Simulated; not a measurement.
# H, a composed functional: a self-consistent calculation at fixed positions

Program: an electronic-structure code (development build), plane waves with its own PAW datasets. The system is an isolated atom, molecule or cluster in a periodic box.

## Input

Lengths are in Å, energies in eV and positions fractional. Keys for the starting density, mixing and convergence are left out.

```yaml
crystal:
  lattice:
    - [8.400084, 0.0, 0.0]
    - [0.0, 10.389123, 0.0]
    - [0.0, 0.0, 9.329941]
  atoms:
    - { symbol: H, position: [0.491514, 0.673541, 0.910394] }
kpoints:
  mp_grid: { grid: [1, 1, 1], shift: [0.0, 0.0, 0.0] }
magnetization:
  spin_polarized: false
scf:
  occupations: { method: cold, width: 0.0123 }
  lower_state_search: "off"
hamiltonian:
  pseudopotentials: { kind: paw }
  xc: { exchange: r2scan, correlation: pbesol }
basis:
  ecutwfc: 500
```

## Result

- Free energy: -12.3977 eV per cell, -12.3977 eV per atom (its zero depends on the PAW datasets)
- Energy extrapolated to zero smearing: -12.3964 eV per cell
- Valence electrons: 1
- k-points at the start of the run: 1
- Spin: not polarised

Electrons near each atom are the smooth valence density's integral over a sphere (radii in Å: H 0.66). The spheres may overlap, only waves up to 11 Å⁻¹ are summed, and the values aren't ionic charges.

| Atom | Electrons |
|---|---|
| H 1 | 0.41 |

Long-wave Fourier components of the smooth valence density, as its integral over the cell times exp(-iG·r), in electrons:

| h k l | d, Å | Re | Im |
|---|---|---|---|
| 0 1 0 | 10.389 | -0.43 | 0.83 |
| 0 0 1 | 9.330 | 0.79 | 0.50 |
| 1 0 0 | 8.400 | -0.91 | -0.05 |
| 0 1 1 | 6.942 | -0.76 | 0.44 |
| 0 1 -1 | 6.942 | 0.07 | 0.88 |
| 1 1 0 | 6.532 | 0.44 | -0.74 |
| 1 -1 0 | 6.532 | 0.36 | 0.79 |
| 1 0 1 | 6.243 | -0.69 | -0.49 |
| 1 0 -1 | 6.243 | -0.74 | 0.42 |
| 1 1 1 | 5.351 | 0.72 | -0.37 |
| 1 1 -1 | 5.351 | -0.02 | -0.81 |
| 1 -1 1 | 5.351 | -0.11 | 0.80 |
| 1 -1 -1 | 5.351 | 0.67 | 0.44 |
| 0 2 0 | 5.195 | -0.46 | -0.65 |

This state isn't known to be the ground state.
